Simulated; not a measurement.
# Rh3LuB, PBE +U: a self-consistent calculation at fixed positions

Program: an electronic-structure code (development build), plane waves with its own PAW datasets. The cell matches entry 1511231 of the Crystallography Open Database, at 1.009 times its volume per atom.

## Input

Lengths are in Å, energies in eV and positions fractional. Keys for the starting density, mixing and convergence are left out.

```yaml
crystal:
  lattice:
    - [4.13236104, 0.0, 0.0]
    - [0.0, 4.13236104, 0.0]
    - [0.0, 0.0, 4.13236104]
  atoms:
    - { symbol: Rh, position: [0.0, 0.5, 0.5] }
    - { symbol: Rh, position: [0.5, 0.0, 0.5] }
    - { symbol: Rh, position: [0.5, 0.5, 0.0] }
    - { symbol: Lu, position: [0.0, 0.0, 0.0] }
    - { symbol: B, position: [0.5, 0.5, 0.5] }
kpoints:
  mp_grid: { grid: [4, 4, 4], shift: [0.5, 0.5, 0.5] }
magnetization:
  spin_polarized: true
scf:
  occupations: { method: fermi_dirac }
hamiltonian:
  pseudopotentials: { kind: paw }
  xc: pbe
  hubbard:
    projectors: all-electron-ortho-atomic
    sites: [{ species: Rh, l: d, u: 2.26, j: 0.85 }]
basis:
  ecutwfc: 420
```

## Result

- Free energy: -34097.9900 eV per cell, -6819.5980 eV per atom (its zero depends on the PAW datasets)
- Energy extrapolated to zero smearing: -34097.9394 eV per cell
- Valence electrons: 79
- k-points at the start of the run: 4
- Spin: collinear, with every site's spin moment under 0.01 μB

Electrons near each atom are the smooth valence density's integral over a sphere (radii in Å: Rh 1.40, Lu 1.40, B 1.15). The spheres may overlap, only waves up to 11 Å⁻¹ are summed, and the values aren't ionic charges.

| Atom | Electrons |
|---|---|
| Rh 1 | 16.58 |
| Rh 2 | 16.58 |
| Rh 3 | 16.58 |
| Lu 4 | 22.99 |
| B 5 | 3.52 |

Long-wave Fourier components of the smooth valence density, as its integral over the cell times exp(-iG·r), in electrons:

| h k l | d, Å | Re | Im |
|---|---|---|---|
| 0 0 1 | 4.132 | 4.88 | 0.00 |
| 0 1 0 | 4.132 | 4.88 | 0.00 |
| 1 0 0 | 4.132 | 4.88 | 0.00 |
| 0 1 1 | 2.922 | 7.69 | 0.00 |
| 0 1 -1 | 2.922 | 7.69 | 0.00 |
| 1 0 1 | 2.922 | 7.69 | 0.00 |
| 1 0 -1 | 2.922 | 7.69 | 0.00 |
| 1 1 0 | 2.922 | 7.69 | 0.00 |
| 1 -1 0 | 2.922 | 7.69 | 0.00 |
| 1 1 1 | 2.386 | 39.3 | 0.00 |
| 1 1 -1 | 2.386 | 39.3 | 0.00 |
| 1 -1 1 | 2.386 | 39.3 | 0.00 |
| 1 -1 -1 | 2.386 | 39.3 | 0.00 |
| 0 0 2 | 2.066 | 34.5 | 0.00 |

This state isn't known to be the ground state.
